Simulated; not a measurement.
# RbErGa2, PBE: a self-consistent calculation at fixed positions

Program: an electronic-structure code (development build), plane waves with its own PAW datasets. The cell is a known structure type with other elements put in, then strained and with its atoms displaced. It was generated, and needn't be a real material.

## Input

Lengths are in Å, energies in eV and positions fractional. Keys for the starting density, mixing and convergence are left out.

```yaml
crystal:
  lattice:
    - [2.071773, 3.68946, 0.032035]
    - [-2.129429, 3.722748, 0.026471]
    - [0.029427, -2.408767, 7.676477]
  atoms:
    - { symbol: Rb, position: [0.495368, 0.511431, 0.494528] }
    - { symbol: Er, position: [0.001635, 0.98767, 0.994209] }
    - { symbol: Ga, position: [0.247085, 0.258028, 0.789634] }
    - { symbol: Ga, position: [0.726121, 0.74705, 0.207001] }
kpoints:
  mp_grid: { grid: [5, 5, 3], shift: [0.5, 0.5, 0.5] }
magnetization:
  spin_polarized: false
scf:
  occupations: { method: fermi_dirac }
  lower_state_search: "off"
hamiltonian:
  pseudopotentials: { kind: paw }
  xc: pbe
basis:
  ecutwfc: 420
```

## Result

- Free energy: -22918.7028 eV per cell, -5729.6757 eV per atom (its zero depends on the PAW datasets)
- Energy extrapolated to zero smearing: -22918.4028 eV per cell
- Valence electrons: 57
- k-points at the start of the run: 38
- Spin: not polarised

Electrons near each atom are the smooth valence density's integral over a sphere (radii in Å: Rb 1.40, Er 1.40, Ga 1.40). The spheres may overlap, only waves up to 11 Å⁻¹ are summed, and the values aren't ionic charges.

| Atom | Electrons |
|---|---|
| Rb 1 | 7.49 |
| Er 2 | 20.00 |
| Ga 3 | 11.85 |
| Ga 4 | 11.84 |

Long-wave Fourier components of the smooth valence density, as its integral over the cell times exp(-iG·r), in electrons:

| h k l | d, Å | Re | Im |
|---|---|---|---|
| 0 0 1 | 7.695 | 18.9 | 0.54 |
| 0 0 2 | 3.848 | 4.21 | 1.21 |
| 1 1 -1 | 3.650 | 7.83 | 0.71 |
| 0 1 0 | 3.637 | 10.3 | 1.63 |
| 1 0 0 | 3.592 | 9.64 | -0.44 |
| 1 1 0 | 3.545 | 1.41 | -0.48 |
| 0 1 -1 | 3.500 | 1.72 | 0.64 |
| 1 0 -1 | 3.453 | 1.61 | -2.18 |
| 0 1 1 | 3.110 | 36.7 | 1.42 |
| 1 1 -2 | 3.096 | 35.8 | 0.23 |
| 1 0 1 | 3.087 | 36.3 | 2.30 |
| 1 1 1 | 2.913 | 3.93 | 1.02 |
| 0 1 -2 | 2.870 | 2.03 | 0.92 |
| 1 0 -2 | 2.840 | 2.46 | -1.50 |

This state isn't known to be the ground state.
